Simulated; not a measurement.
# Hg8Pd4, a composed functional: a self-consistent calculation at fixed positions

Program: an electronic-structure code (development build), plane waves with its own PAW datasets. The cell is disordered. It was generated, and needn't be a real material.

## Input

Lengths are in Å, energies in eV and positions fractional. Keys for the starting density, mixing and convergence are left out.

```yaml
crystal:
  lattice:
    - [7.54433, 0.714137, -0.227708]
    - [0.961172, 5.802744, 0.121287]
    - [0.284374, -0.286387, 6.289157]
  atoms:
    - { symbol: Hg, position: [0.409374, 0.100738, 0.096173] }
    - { symbol: Hg, position: [0.181848, 0.814492, 0.946593] }
    - { symbol: Hg, position: [0.798677, 0.941128, 0.883041] }
    - { symbol: Hg, position: [0.696937, 0.232235, 0.326276] }
    - { symbol: Hg, position: [0.026412, 0.505847, 0.702635] }
    - { symbol: Hg, position: [0.019395, 0.279692, 0.096756] }
    - { symbol: Hg, position: [0.667795, 0.438401, 0.9191] }
    - { symbol: Hg, position: [0.453341, 0.741696, 0.620562] }
    - { symbol: Pd, position: [0.103798, 0.022209, 0.484675] }
    - { symbol: Pd, position: [0.237794, 0.536346, 0.324682] }
    - { symbol: Pd, position: [0.704208, 0.741224, 0.272465] }
    - { symbol: Pd, position: [0.431527, 0.237849, 0.660529] }
kpoints:
  mp_grid: { grid: [3, 3, 3], shift: [0.0, 0.5, 0.5] }
magnetization:
  spin_polarized: false
scf:
  occupations: { method: fermi_dirac }
  lower_state_search: "off"
hamiltonian:
  pseudopotentials: { kind: paw }
  xc: { exchange: r2scan, correlation: pbesol }
basis:
  ecutwfc: 500
```

## Result

- Free energy: -138710.7847 eV per cell, -11559.2321 eV per atom (its zero depends on the PAW datasets)
- Energy extrapolated to zero smearing: -138710.7216 eV per cell
- Valence electrons: 232
- k-points at the start of the run: 14
- Spin: not polarised

Electrons near each atom are the smooth valence density's integral over a sphere (radii in Å: Hg 1.40, Pd 1.40). The spheres may overlap, only waves up to 11 Å⁻¹ are summed, and the values aren't ionic charges.

| Atom | Electrons |
|---|---|
| Hg 1 | 18.59 |
| Hg 2 | 18.64 |
| Hg 3 | 18.58 |
| Hg 4 | 18.58 |
| Hg 5 | 18.57 |
| Hg 6 | 18.65 |
| Hg 7 | 18.64 |
| Hg 8 | 18.59 |
| Pd 9 | 17.05 |
| Pd 10 | 17.12 |
| Pd 11 | 17.11 |
| Pd 12 | 17.12 |

Long-wave Fourier components of the smooth valence density, as its integral over the cell times exp(-iG·r), in electrons:

| h k l | d, Å | Re | Im |
|---|---|---|---|
| 1 0 0 | 7.330 | -4.01 | -4.13 |
| 0 0 1 | 6.300 | 13.9 | 1.19 |
| 0 1 0 | 5.688 | 2.01 | -9.46 |
| 1 1 0 | 5.179 | 2.58 | -0.78 |
| 1 0 1 | 4.815 | 15.8 | 15.4 |
| 1 0 -1 | 4.742 | 3.30 | 15.3 |
| 0 1 -1 | 4.265 | 23.4 | -0.85 |
| 0 1 1 | 4.180 | -7.42 | -10.5 |
| 1 -1 0 | 4.024 | -12.1 | -3.51 |
| 1 1 -1 | 4.016 | 1.16 | -6.47 |
| 1 1 1 | 3.986 | -7.55 | -0.40 |
| 2 0 0 | 3.665 | -6.45 | -23.1 |
| 2 1 0 | 3.516 | 2.55 | -7.18 |
| 1 -1 1 | 3.427 | 6.72 | -17.7 |

This state isn't known to be the ground state.
